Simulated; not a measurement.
# K2NiClO2, a composed functional: a self-consistent calculation at fixed positions

Program: an electronic-structure code (development build), plane waves with its own PAW datasets. The cell is a known structure type with other elements put in, at an estimated volume. It was generated, and needn't be a real material.

## Input

Lengths are in Å, energies in eV and positions fractional. Keys for the starting density, mixing and convergence are left out.

```yaml
crystal:
  lattice:
    - [2.13453396, 3.69711872, 0.0]
    - [-2.13453396, 3.69711872, 0.0]
    - [0.0, -2.46474615, 9.53464891]
  atoms:
    - { symbol: K, position: [0.255, 0.255, 0.765] }
    - { symbol: K, position: [0.745, 0.745, 0.235] }
    - { symbol: Ni, position: [0.5, 0.5, 0.5] }
    - { symbol: Cl, position: [0.0, 0.0, 0.0] }
    - { symbol: O, position: [0.437, 0.437, 0.311] }
    - { symbol: O, position: [0.563, 0.563, 0.689] }
kpoints:
  mp_grid: { grid: [5, 5, 2], shift: [0.5, 0.5, 0.0] }
magnetization:
  spin_polarized: false
scf:
  occupations: { method: gaussian, width: 0.2224 }
  lower_state_search: "off"
hamiltonian:
  pseudopotentials: { kind: paw }
  xc:
    exchange: { pbe: { weight: 1.0, kappa: 1.196, mu: 0.1734 } }
    correlation: pbe
basis:
  ecutwfc: 420
```

## Result

- Free energy: -11079.7637 eV per cell, -1846.6273 eV per atom (its zero depends on the PAW datasets)
- Energy extrapolated to zero smearing: -11079.6386 eV per cell
- Valence electrons: 55
- k-points at the start of the run: 18
- Spin: not polarised

Electrons near each atom are the smooth valence density's integral over a sphere (radii in Å: K 1.40, Ni 1.38, Cl 1.28, O 0.95). The spheres may overlap, only waves up to 11 Å⁻¹ are summed, and the values aren't ionic charges.

| Atom | Electrons |
|---|---|
| K 1 | 7.88 |
| K 2 | 7.88 |
| Ni 3 | 17.93 |
| Cl 4 | 6.15 |
| O 5 | 5.48 |
| O 6 | 5.48 |

Long-wave Fourier components of the smooth valence density, as its integral over the cell times exp(-iG·r), in electrons:

| h k l | d, Å | Re | Im |
|---|---|---|---|
| 0 0 1 | 9.535 | -13.5 | 0.00 |
| 0 1 0 | 3.667 | -19.7 | 0.00 |
| 1 0 0 | 3.667 | -19.7 | 0.00 |
| 1 1 -1 | 3.667 | -19.7 | 0.00 |
| 0 1 -1 | 3.579 | 14.1 | 0.00 |
| 1 0 -1 | 3.579 | 14.1 | 0.00 |
| 1 1 0 | 3.579 | 14.1 | 0.00 |
| 0 1 1 | 3.284 | 28.7 | 0.00 |
| 1 0 1 | 3.284 | 28.7 | 0.00 |
| 1 1 -2 | 3.284 | 28.7 | 0.00 |
| 0 0 3 | 3.178 | -4.59 | 0.00 |
| 0 1 -2 | 3.105 | -7.96 | 0.00 |
| 1 0 -2 | 3.105 | -7.96 | 0.00 |
| 1 1 1 | 3.105 | -7.96 | 0.00 |

This state isn't known to be the ground state.
